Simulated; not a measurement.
# IrTm, PBE +U: a self-consistent calculation at fixed positions

Program: an electronic-structure code (development build), plane waves with its own PAW datasets. The cell is strained, with displaced atoms. It was generated, and needn't be a real material.

## Input

Lengths are in Å, energies in eV and positions fractional. Keys for the starting density, mixing and convergence are left out.

```yaml
crystal:
  lattice:
    - [3.371506, -0.019, 0.001879]
    - [-0.019, 3.303659, 0.033072]
    - [0.001879, 0.033072, 3.318388]
  atoms:
    - { symbol: Ir, position: [0.984393, 0.968897, 0.020573], spin: 1.0 }
    - { symbol: Tm, position: [0.536311, 0.490972, 0.524297], spin: -2.0 }
kpoints:
  mp_grid: { grid: [5, 5, 5], shift: [0.0, 0.5, 0.5] }
magnetization:
  spin_polarized: true
scf:
  occupations: { method: fermi_dirac, width: 0.0155 }
hamiltonian:
  pseudopotentials: { kind: paw }
  xc: pbe
  hubbard:
    projectors: all-electron-ortho-atomic
    sites: [{ species: Tm, l: f, u: 6.73, j: 0.94 }]
basis:
  ecutwfc: 420
```

## Result

- Free energy: -24847.4553 eV per cell, -12423.7276 eV per atom (its zero depends on the PAW datasets)
- Energy extrapolated to zero smearing: -24847.4547 eV per cell
- Valence electrons: 40
- k-points at the start of the run: 63
- Spin: collinear
- Total spin moment of the cell: about -1.8 μB

Electrons near each atom are the smooth valence density's integral over a sphere (radii in Å: Ir 1.40, Tm 1.40). The spheres may overlap, only waves up to 11 Å⁻¹ are summed, and the values aren't ionic charges. The spin moments are the program's own, from other spheres that don't overlap.

| Atom | Electrons | Spin moment, μB |
|---|---|---|
| Ir 1 | 16.01 | 0.21 |
| Tm 2 | 21.03 | -2.00 |

Eigenvalues of the Hubbard occupation matrices (spin up; spin down):

- Tm 2 4f: 0.01 0.02 1.00 1.00 1.00 1.00 1.00; 1.00 1.00 1.00 1.00 1.00 1.00 1.00

Long-wave Fourier components of the smooth valence density, as its integral over the cell times exp(-iG·r), in electrons:

| h k l | d, Å | Re | Im |
|---|---|---|---|
| 1 0 0 | 3.371 | -5.17 | 4.89 |
| 0 0 1 | 3.318 | -5.46 | 1.10 |
| 0 1 0 | 3.303 | -5.74 | 1.20 |
| 1 -1 0 | 2.373 | 20.2 | -4.44 |
| 1 0 1 | 2.366 | 19.7 | -5.13 |
| 0 1 1 | 2.365 | 20.6 | -0.76 |
| 1 0 -1 | 2.363 | 20.4 | 0.70 |
| 1 1 0 | 2.346 | 20.0 | -0.08 |
| 0 1 -1 | 2.318 | 19.6 | 5.02 |
| 1 -1 -1 | 1.942 | -5.67 | 1.63 |
| 1 1 1 | 1.929 | -5.26 | 4.35 |
| 1 -1 1 | 1.918 | -4.87 | 3.47 |
| 1 1 -1 | 1.902 | -6.20 | 2.28 |
| 2 0 0 | 1.686 | 12.2 | -3.35 |

This state isn't known to be the ground state. An open f shell has many self-consistent states, and a run often ends in a higher one.
